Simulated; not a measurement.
# F8Pd2Sr2, r2SCAN: a self-consistent calculation at fixed positions

Program: an electronic-structure code (development build), plane waves with its own PAW datasets. The cell is a known structure type with other elements put in, then strained and with its atoms displaced. It was generated, and needn't be a real material.

## Input

Lengths are in Å, energies in eV and positions fractional. Keys for the starting density, mixing and convergence are left out.

```yaml
crystal:
  lattice:
    - [-0.010384, 5.714062, -0.019111]
    - [5.615532, -0.010384, 0.007219]
    - [2.795694, 2.870054, -5.368693]
  atoms:
    - { symbol: F, position: [0.800062, 0.341063, 0.704951] }
    - { symbol: F, position: [0.302679, 0.48816, 0.753969] }
    - { symbol: F, position: [0.431268, 0.986546, 0.731679] }
    - { symbol: F, position: [0.967568, 0.813397, 0.70161] }
    - { symbol: F, position: [0.653443, 0.547049, 0.276089] }
    - { symbol: F, position: [0.252428, 0.714742, 0.223647] }
    - { symbol: F, position: [0.006082, 0.206486, 0.253742] }
    - { symbol: F, position: [0.526863, 0.034615, 0.271385] }
    - { symbol: Pd, position: [0.48015, 0.013302, 0.98596] }
    - { symbol: Pd, position: [0.010548, 0.50114, 0.015477] }
    - { symbol: Sr, position: [0.228623, 0.229703, 0.507201] }
    - { symbol: Sr, position: [0.745225, 0.751611, 0.512299] }
kpoints:
  mp_grid: { grid: [4, 4, 4], shift: [0.5, 0.0, 0.0] }
magnetization:
  spin_polarized: false
scf:
  occupations: { method: gaussian, width: 0.0253 }
  lower_state_search: "off"
hamiltonian:
  pseudopotentials: { kind: paw }
  xc: r2scan
basis:
  ecutwfc: 500
```

## Result

- Free energy: -27568.0010 eV per cell, -2297.3334 eV per atom (its zero depends on the PAW datasets)
- Energy extrapolated to zero smearing: -27568.0010 eV per cell
- Valence electrons: 112
- k-points at the start of the run: 32
- Spin: not polarised

Electrons near each atom are the smooth valence density's integral over a sphere (radii in Å: F 0.96, Pd 1.40, Sr 1.40). The spheres may overlap, only waves up to 11 Å⁻¹ are summed, and the values aren't ionic charges.

| Atom | Electrons |
|---|---|
| F 1 | 6.76 |
| F 2 | 6.79 |
| F 3 | 6.79 |
| F 4 | 6.76 |
| F 5 | 6.72 |
| F 6 | 6.86 |
| F 7 | 6.87 |
| F 8 | 6.73 |
| Pd 9 | 17.88 |
| Pd 10 | 17.83 |
| Sr 11 | 8.13 |
| Sr 12 | 8.16 |

Long-wave Fourier components of the smooth valence density, as the integral over the cell of the density times exp(-iG·r), in electrons:

| h k l | d, Å | Re | Im |
|---|---|---|---|
| 0 0 1 | 5.363 | 10.3 | 0.41 |
| 1 0 1 | 5.057 | -0.02 | -5.94 |
| 1 0 0 | 5.029 | -2.60 | -4.37 |
| 0 1 0 | 4.980 | 0.36 | 0.10 |
| 0 1 1 | 4.970 | -1.95 | 0.82 |
| 1 -1 0 | 4.012 | -26.1 | -1.71 |
| 1 1 1 | 3.998 | -26.8 | 0.11 |
| 1 -1 1 | 3.223 | -27.9 | 1.27 |
| 1 1 2 | 3.210 | -35.4 | 0.24 |
| 1 -1 -1 | 3.203 | -39.3 | 0.48 |
| 1 1 0 | 3.201 | -29.5 | -4.78 |
| 1 0 2 | 3.040 | 4.22 | -9.44 |
| 1 0 -1 | 3.022 | -1.92 | -6.76 |
| 0 1 -1 | 3.019 | -1.26 | -1.23 |

This state isn't known to be the ground state.
